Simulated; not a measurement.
# Ag2Te4Sb2, a composed functional: a self-consistent calculation at fixed positions

Program: an electronic-structure code (development build), plane waves with its own PAW datasets. The cell is a known structure type with other elements put in, at an estimated volume. It was generated, and needn't be a real material.

## Input

Lengths are in Å, energies in eV and positions fractional. Keys for the starting density, mixing and convergence are left out.

```yaml
crystal:
  lattice:
    - [0.0, 6.443386, 0.0]
    - [6.443386, 0.0, 0.0]
    - [3.221693, 3.221693, -6.117528]
  atoms:
    - { symbol: Ag, position: [0.0, 0.0, 0.0] }
    - { symbol: Ag, position: [0.75, 0.25, 0.5] }
    - { symbol: Te, position: [0.375, 0.385, 0.75] }
    - { symbol: Te, position: [0.615, 0.125, 0.25] }
    - { symbol: Te, position: [0.875, 0.865, 0.75] }
    - { symbol: Te, position: [0.135, 0.625, 0.25] }
    - { symbol: Sb, position: [0.5, 0.5, 0.0] }
    - { symbol: Sb, position: [0.25, 0.75, 0.5] }
kpoints:
  mp_grid: { grid: [2, 2, 2], shift: [0, 0, 0] }
magnetization:
  spin_polarized: false
scf:
  occupations: { method: fermi_dirac, width: 0.1071 }
hamiltonian:
  pseudopotentials: { kind: paw }
  xc:
    exchange: pbe
    correlation: pbe
    exx: { coeff: 0.326, omega: 0.326 }
basis:
  ecutwfc: 420
```

## Result

The hybrid ran on the mesh above. Its free energy and density were then corrected to a 3×3×3 mesh, by adding the change that a PBE run showed between the two meshes.

- Free energy: -56110.0143 eV per cell, -7013.7518 eV per atom (its zero depends on the PAW datasets)
- Valence electrons: 132
- k-points at the start of the run: 4
- Spin: not polarised

Electrons near each atom are the smooth valence density's integral over a sphere (radii in Å: Ag 1.40, Te 1.40, Sb 1.40). The spheres may overlap, only waves up to 11 Å⁻¹ are summed, and the values aren't ionic charges.

| Atom | Electrons |
|---|---|
| Ag 1 | 18.07 |
| Ag 2 | 18.07 |
| Te 3 | 14.24 |
| Te 4 | 14.24 |
| Te 5 | 14.24 |
| Te 6 | 14.24 |
| Sb 7 | 13.18 |
| Sb 8 | 13.18 |

Long-wave Fourier components of the smooth valence density, as the integral over the cell of the density times exp(-iG·r), in electrons:

| h k l | d, Å | Re | Im |
|---|---|---|---|
| 0 1 0 | 5.701 | 3.10 | -3.10 |
| 0 1 1 | 5.701 | 3.10 | 3.10 |
| 1 0 0 | 5.701 | 3.10 | 3.10 |
| 1 0 1 | 5.701 | 3.10 | -3.10 |
| 1 1 0 | 3.654 | 48.9 | 43.7 |
| 1 1 2 | 3.654 | 48.9 | -43.7 |
| 1 -1 1 | 3.654 | 48.9 | 43.7 |
| 1 -1 -1 | 3.654 | 48.9 | -43.7 |
| 0 1 2 | 3.446 | 5.04 | -5.04 |
| 0 1 -1 | 3.446 | 5.04 | 5.04 |
| 1 0 2 | 3.446 | 5.04 | 5.04 |
| 1 0 -1 | 3.446 | 5.04 | -5.04 |
| 0 2 1 | 3.222 | 5.59 | 0.00 |
| 2 0 1 | 3.222 | 5.59 | 0.00 |

This state isn't known to be the ground state.
